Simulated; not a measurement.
# Al, PBE: a self-consistent calculation at fixed positions

Program: an electronic-structure code (development build), plane waves with its own PAW datasets. The system is an isolated atom, molecule or cluster in a periodic box.

## Input

Lengths are in Å, energies in eV and positions fractional. Keys for the starting density, mixing and convergence are left out.

```yaml
crystal:
  lattice:
    - [5.64413, 0.0, 0.0]
    - [0.0, 7.487133, 0.0]
    - [0.0, 0.0, 6.410818]
  atoms:
    - { symbol: Al, position: [0.223038, 0.83842, 0.138364] }
kpoints:
  mp_grid: { grid: [1, 1, 1], shift: [0.0, 0.0, 0.0] }
magnetization:
  spin_polarized: false
scf:
  occupations: { method: fermi_dirac }
  lower_state_search: "off"
hamiltonian:
  pseudopotentials: { kind: paw }
  xc: pbe
basis:
  ecutwfc: 420
```

## Result

- Free energy: -534.0771 eV per cell, -534.0771 eV per atom (its zero depends on the PAW datasets)
- Energy extrapolated to zero smearing: -533.9691 eV per cell
- Valence electrons: 3
- k-points at the start of the run: 1
- Spin: not polarised

Electrons near each atom are the smooth valence density's integral over a sphere (radii in Å: Al 1.40). The spheres may overlap, only waves up to 11 Å⁻¹ are summed, and the values aren't ionic charges.

| Atom | Electrons |
|---|---|
| Al 1 | 1.52 |

Long-wave Fourier components of the smooth valence density, as its integral over the cell times exp(-iG·r), in electrons:

| h k l | d, Å | Re | Im |
|---|---|---|---|
| 0 1 0 | 7.487 | 1.10 | 1.76 |
| 0 0 1 | 6.411 | 1.29 | -1.53 |
| 1 0 0 | 5.644 | 0.31 | -1.82 |
| 0 1 1 | 4.870 | 1.40 | 0.20 |
| 0 1 -1 | 4.870 | -0.44 | 1.34 |
| 1 1 0 | 4.507 | 1.22 | -0.50 |
| 1 -1 0 | 4.507 | -0.99 | -0.88 |
| 1 0 1 | 4.236 | -0.81 | -0.97 |
| 1 0 -1 | 4.236 | 1.09 | -0.64 |
| 0 2 0 | 3.744 | -0.29 | 0.59 |
| 1 1 1 | 3.687 | 0.28 | -0.86 |
| 1 1 -1 | 3.687 | 0.80 | 0.42 |
| 1 -1 1 | 3.687 | -0.90 | 0.13 |
| 1 -1 -1 | 3.687 | 0.02 | -0.91 |

This state isn't known to be the ground state.
